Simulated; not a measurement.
# Al8Ce2Rb2, r2SCAN: a self-consistent calculation at fixed positions

Program: an electronic-structure code (development build), plane waves with its own PAW datasets. The cell is a known structure type with other elements put in, at an estimated volume. It was generated, and needn't be a real material.

## Input

Lengths are in Å, energies in eV and positions fractional. Keys for the starting density, mixing and convergence are left out.

```yaml
crystal:
  lattice:
    - [4.523101, 0.0, 0.0]
    - [2.261551, -8.656902, 0.0]
    - [0.0, 0.0, -7.253124]
  atoms:
    - { symbol: Al, position: [0.314, 0.372, 0.946] }
    - { symbol: Al, position: [0.686, 0.628, 0.446] }
    - { symbol: Al, position: [0.686, 0.628, 0.054] }
    - { symbol: Al, position: [0.314, 0.372, 0.554] }
    - { symbol: Ce, position: [0.121, 0.758, 0.75] }
    - { symbol: Ce, position: [0.879, 0.242, 0.25] }
    - { symbol: Al, position: [0.5, 0.0, 0.0] }
    - { symbol: Al, position: [0.5, 0.0, 0.5] }
    - { symbol: Al, position: [0.943, 0.114, 0.75] }
    - { symbol: Al, position: [0.057, 0.886, 0.25] }
    - { symbol: Rb, position: [0.772, 0.456, 0.75] }
    - { symbol: Rb, position: [0.228, 0.544, 0.25] }
kpoints:
  mp_grid: { grid: [4, 2, 3], shift: [0.5, 0.5, 0.5] }
magnetization:
  spin_polarized: false
scf:
  occupations: { method: fermi_dirac }
  lower_state_search: standard
hamiltonian:
  pseudopotentials: { kind: paw }
  xc: r2scan
basis:
  ecutwfc: 500
```

## Result

- Free energy: -24047.9886 eV per cell, -2003.9991 eV per atom (its zero depends on the PAW datasets)
- Energy extrapolated to zero smearing: -24047.6983 eV per cell
- Valence electrons: 66
- k-points at the start of the run: 8
- Spin: not polarised

Electrons near each atom are the smooth valence density's integral over a sphere (radii in Å: Al 1.40, Ce 1.40, Rb 1.40). The spheres may overlap, only waves up to 11 Å⁻¹ are summed, and the values aren't ionic charges.

| Atom | Electrons |
|---|---|
| Al 1 | 2.03 |
| Al 2 | 2.03 |
| Al 3 | 2.03 |
| Al 4 | 2.03 |
| Ce 5 | 9.25 |
| Ce 6 | 9.25 |
| Al 7 | 1.70 |
| Al 8 | 1.70 |
| Al 9 | 1.80 |
| Al 10 | 1.80 |
| Rb 11 | 7.90 |
| Rb 12 | 7.90 |

Long-wave Fourier components of the smooth valence density, as its integral over the cell times exp(-iG·r), in electrons:

| h k l | d, Å | Re | Im |
|---|---|---|---|
| 0 1 0 | 8.657 | -12.7 | 0.00 |
| 0 1 1 | 5.560 | -9.40 | 0.00 |
| 0 1 -1 | 5.560 | 9.40 | 0.00 |
| 1 0 0 | 4.376 | 9.89 | 0.00 |
| 1 1 0 | 4.376 | 9.89 | 0.00 |
| 0 2 0 | 4.329 | -1.24 | 0.00 |
| 1 0 1 | 3.747 | -1.22 | 0.00 |
| 1 0 -1 | 3.747 | 1.22 | 0.00 |
| 1 1 1 | 3.747 | 1.23 | 0.00 |
| 1 1 -1 | 3.747 | -1.23 | 0.00 |
| 0 2 1 | 3.717 | -6.20 | 0.00 |
| 0 2 -1 | 3.717 | 6.20 | 0.00 |
| 0 0 2 | 3.627 | -19.0 | 0.00 |
| 1 -1 0 | 3.560 | -9.04 | 0.00 |

This state isn't known to be the ground state.
